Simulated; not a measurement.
# F6AsCs, r2SCAN: a self-consistent calculation at fixed positions

Program: an electronic-structure code (development build), plane waves with its own PAW datasets. The cell is a known structure type with other elements put in, then strained and with its atoms displaced. It was generated, and needn't be a real material.

## Input

Lengths are in Å, energies in eV and positions fractional. Keys for the starting density, mixing and convergence are left out.

```yaml
crystal:
  lattice:
    - [3.890978, 2.316012, 2.473839]
    - [-3.879172, 2.270838, 2.495598]
    - [-0.033218, -4.54077, 2.444167]
  atoms:
    - { symbol: F, position: [0.303539, 0.275529, 0.960325] }
    - { symbol: F, position: [0.926142, 0.27674, 0.305558] }
    - { symbol: F, position: [0.314512, 0.917439, 0.262335] }
    - { symbol: F, position: [0.736124, 0.737989, 0.082888] }
    - { symbol: F, position: [0.069797, 0.728345, 0.720192] }
    - { symbol: F, position: [0.716238, 0.097722, 0.732129] }
    - { symbol: As, position: [0.001234, 0.002324, 0.002224] }
    - { symbol: Cs, position: [0.487722, 0.482113, 0.514408] }
kpoints:
  mp_grid: { grid: [4, 4, 4], shift: [0.0, 0.5, 0.0] }
magnetization:
  spin_polarized: false
scf:
  occupations: { method: cold, width: 0.0346 }
  lower_state_search: "off"
hamiltonian:
  pseudopotentials: { kind: paw }
  xc: r2scan
basis:
  ecutwfc: 500
```

## Result

- Free energy: -15408.5624 eV per cell, -1926.0703 eV per atom (its zero depends on the PAW datasets)
- Energy extrapolated to zero smearing: -15408.5624 eV per cell
- Valence electrons: 66
- k-points at the start of the run: 32
- Spin: not polarised

Electrons near each atom are the smooth valence density's integral over a sphere (radii in Å: F 0.96, As 1.40, Cs 1.40). The spheres may overlap, only waves up to 11 Å⁻¹ are summed, and the values aren't ionic charges.

| Atom | Electrons |
|---|---|
| F 1 | 6.62 |
| F 2 | 6.60 |
| F 3 | 6.61 |
| F 4 | 6.63 |
| F 5 | 6.62 |
| F 6 | 6.61 |
| As 7 | 14.04 |
| Cs 8 | 6.73 |

Long-wave Fourier components of the smooth valence density, as its integral over the cell times exp(-iG·r), in electrons:

| h k l | d, Å | Re | Im |
|---|---|---|---|
| 1 0 0 | 5.009 | 11.3 | 0.29 |
| 0 1 0 | 5.007 | 13.8 | -1.25 |
| 0 0 1 | 4.994 | 13.6 | -1.04 |
| 1 0 -1 | 3.950 | 12.7 | -1.33 |
| 0 1 -1 | 3.910 | 14.3 | 1.65 |
| 1 -1 0 | 3.885 | 11.4 | -0.82 |
| 1 1 0 | 3.275 | 9.20 | 1.79 |
| 0 1 1 | 3.252 | 11.3 | 0.07 |
| 1 0 1 | 3.231 | 7.06 | -0.12 |
| 1 1 -1 | 3.118 | 17.9 | -1.65 |
| 1 -1 -1 | 3.085 | 17.1 | -0.78 |
| 1 -1 1 | 3.048 | 20.9 | -2.27 |
| 2 0 0 | 2.505 | -0.03 | 4.06 |
| 0 2 0 | 2.503 | -4.20 | 0.88 |

This state isn't known to be the ground state.
